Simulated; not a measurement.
# Nd2Re2As2O2, PBE: a self-consistent calculation at fixed positions

Program: an electronic-structure code (development build), plane waves with its own PAW datasets. The cell is a known structure type with other elements put in, then strained and with its atoms displaced. It was generated, and needn't be a real material.

## Input

Lengths are in Å, energies in eV and positions fractional. Keys for the starting density, mixing and convergence are left out.

```yaml
crystal:
  lattice:
    - [3.87484, -0.007052, -0.021129]
    - [-0.007052, 3.919921, -0.016557]
    - [-0.047239, -0.037018, 8.642152]
  atoms:
    - { symbol: Nd, position: [0.259156, 0.252873, 0.132944] }
    - { symbol: Nd, position: [0.758518, 0.751362, 0.864736] }
    - { symbol: Re, position: [0.757331, 0.250734, 0.501855] }
    - { symbol: Re, position: [0.239794, 0.747757, 0.501927] }
    - { symbol: As, position: [0.247565, 0.249816, 0.668789] }
    - { symbol: As, position: [0.730877, 0.748729, 0.325591] }
    - { symbol: O, position: [0.745001, 0.252604, 0.001383] }
    - { symbol: O, position: [0.243333, 0.757935, 0.002189] }
kpoints:
  mp_grid: { grid: [5, 5, 2], shift: [0.0, 0.5, 0.0] }
magnetization:
  spin_polarized: false
scf:
  occupations: { method: fermi_dirac }
  lower_state_search: "off"
hamiltonian:
  pseudopotentials: { kind: paw }
  xc: pbe
basis:
  ecutwfc: 420
```

## Result

- Free energy: -47249.4778 eV per cell, -5906.1847 eV per atom (its zero depends on the PAW datasets)
- Energy extrapolated to zero smearing: -47248.9317 eV per cell
- Valence electrons: 100
- k-points at the start of the run: 26
- Spin: not polarised

Electrons near each atom are the smooth valence density's integral over a sphere (radii in Å: Nd 1.40, Re 1.40, As 1.40, O 0.95). The spheres may overlap, only waves up to 11 Å⁻¹ are summed, and the values aren't ionic charges.

| Atom | Electrons |
|---|---|
| Nd 1 | 11.74 |
| Nd 2 | 11.70 |
| Re 3 | 14.01 |
| Re 4 | 14.01 |
| As 5 | 14.78 |
| As 6 | 14.63 |
| O 7 | 5.75 |
| O 8 | 5.75 |

Long-wave Fourier components of the smooth valence density, as its integral over the cell times exp(-iG·r), in electrons:

| h k l | d, Å | Re | Im |
|---|---|---|---|
| 0 0 1 | 8.642 | -12.8 | 0.08 |
| 0 0 2 | 4.321 | 17.1 | -1.28 |
| 0 1 0 | 3.920 | -0.19 | -0.01 |
| 1 0 0 | 3.875 | -0.06 | -0.07 |
| 0 1 -1 | 3.581 | -7.43 | 0.01 |
| 0 1 1 | 3.558 | 8.11 | 0.50 |
| 1 0 -1 | 3.550 | -8.21 | -1.72 |
| 1 0 1 | 3.521 | 7.18 | 2.29 |
| 0 1 -2 | 2.916 | 29.0 | -0.87 |
| 1 0 -2 | 2.901 | 30.3 | -0.29 |
| 0 1 2 | 2.891 | -28.6 | -0.67 |
| 0 0 3 | 2.881 | 2.32 | 1.08 |
| 1 0 2 | 2.869 | -26.9 | -1.12 |
| 1 -1 0 | 2.761 | 7.24 | 0.05 |

This state isn't known to be the ground state.
